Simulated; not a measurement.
# Mg12O11C, r2SCAN: a self-consistent calculation at fixed positions

Program: an electronic-structure code (development build), plane waves with its own PAW datasets. The cell is a crystal's, with a point defect. It was generated, and needn't be a real material.

## Input

Lengths are in Å, energies in eV and positions fractional. Keys for the starting density, mixing and convergence are left out.

```yaml
crystal:
  lattice:
    - [0.0, 4.24559467, 4.24559467]
    - [4.24559467, 0.0, 4.24559467]
    - [6.36839201, 6.36839201, 0.0]
  atoms:
    - { symbol: Mg, position: [0.0, 0.0, 0.0] }
    - { symbol: Mg, position: [0.0, 0.0, 0.333333333] }
    - { symbol: Mg, position: [0.002441132, 0.002441132, 0.665039245] }
    - { symbol: Mg, position: [0.002441132, 0.497558868, 0.001627421] }
    - { symbol: Mg, position: [0.0, 0.5, 0.333333333] }
    - { symbol: Mg, position: [0.002441132, 0.497558868, 0.665039245] }
    - { symbol: Mg, position: [0.497558868, 0.002441132, 0.001627421] }
    - { symbol: Mg, position: [0.5, 0.0, 0.333333333] }
    - { symbol: Mg, position: [0.497558868, 0.002441132, 0.665039245] }
    - { symbol: Mg, position: [0.497558868, 0.497558868, 0.001627421] }
    - { symbol: Mg, position: [0.5, 0.5, 0.333333333] }
    - { symbol: Mg, position: [0.5, 0.5, 0.666666667] }
    - { symbol: O, position: [0.25, 0.25, 0.166666667] }
    - { symbol: O, position: [0.25, 0.25, 0.5] }
    - { symbol: O, position: [0.25, 0.25, 0.833333333] }
    - { symbol: O, position: [0.25, 0.75, 0.166666667] }
    - { symbol: O, position: [0.25, 0.75, 0.5] }
    - { symbol: O, position: [0.25, 0.75, 0.833333333] }
    - { symbol: O, position: [0.75, 0.25, 0.166666667] }
    - { symbol: O, position: [0.75, 0.25, 0.5] }
    - { symbol: O, position: [0.75, 0.25, 0.833333333] }
    - { symbol: O, position: [0.75, 0.75, 0.166666667] }
    - { symbol: O, position: [0.75, 0.75, 0.5] }
    - { symbol: C, position: [0.75, 0.75, 0.833333333], spin: 2.0 }
kpoints:
  mp_grid: { grid: [4, 4, 3], shift: [0.0, 0.0, 0.0] }
magnetization:
  spin_polarized: true
scf:
  occupations: { method: fermi_dirac }
hamiltonian:
  pseudopotentials: { kind: paw }
  xc: r2scan
basis:
  ecutwfc: 500
```

## Result

- Free energy: -29655.5318 eV per cell, -1235.6472 eV per atom (its zero depends on the PAW datasets)
- Energy extrapolated to zero smearing: -29655.5004 eV per cell
- Valence electrons: 190
- k-points at the start of the run: 17
- Spin: collinear
- Total spin moment of the cell: about 2.0 μB

Electrons near each atom are the smooth valence density's integral over a sphere (radii in Å: Mg 1.40, O 0.95, C 1.06). The spheres may overlap, only waves up to 11 Å⁻¹ are summed, and the values aren't ionic charges. The spin moments are the program's own, from other spheres that don't overlap.

| Atom | Electrons | Spin moment, μB |
|---|---|---|
| Mg 1 | 9.60 | 0.00 |
| Mg 2 | 9.61 | 0.00 |
| Mg 3 | 9.67 | 0.01 |
| Mg 4 | 9.67 | 0.01 |
| Mg 5 | 9.61 | 0.00 |
| Mg 6 | 9.67 | 0.01 |
| Mg 7 | 9.67 | 0.01 |
| Mg 8 | 9.61 | 0.00 |
| Mg 9 | 9.67 | 0.01 |
| Mg 10 | 9.67 | 0.01 |
| Mg 11 | 9.61 | 0.00 |
| Mg 12 | 9.60 | 0.00 |
| O 13 | 5.82 | 0.00 |
| O 14 | 5.82 | 0.00 |
| O 15 | 5.80 | 0.06 |
| O 16 | 5.80 | 0.03 |
| O 17 | 5.80 | 0.03 |
| O 18 | 5.80 | 0.06 |
| O 19 | 5.80 | 0.03 |
| O 20 | 5.80 | 0.03 |
| O 21 | 5.80 | 0.06 |
| O 22 | 5.80 | 0.03 |
| O 23 | 5.80 | 0.03 |
| C 24 | 3.78 | 1.06 |

Long-wave Fourier components of the smooth valence density, as its integral over the cell times exp(-iG·r), in electrons:

| h k l | d, Å | Re | Im |
|---|---|---|---|
| 0 0 1 | 7.354 | -1.23 | -2.13 |
| 1 1 1 | 5.200 | 1.33 | 2.31 |
| 1 0 1 | 4.902 | 2.05 | -1.18 |
| 0 1 1 | 4.902 | 2.05 | -1.18 |
| 1 0 0 | 4.902 | 0.00 | -2.84 |
| 0 1 0 | 4.902 | 0.00 | -2.84 |
| 1 1 2 | 4.246 | -1.40 | 2.42 |
| 1 1 0 | 4.246 | 2.07 | 0.00 |
| 0 0 2 | 3.677 | 1.40 | -2.42 |
| 0 1 2 | 3.567 | 1.62 | 0.94 |
| 1 0 2 | 3.567 | 1.62 | 0.94 |
| 1 0 -1 | 3.567 | -2.16 | -1.25 |
| 0 1 -1 | 3.567 | -2.16 | -1.25 |
| 1 1 3 | 3.002 | -2.02 | 0.00 |

This state isn't known to be the ground state.
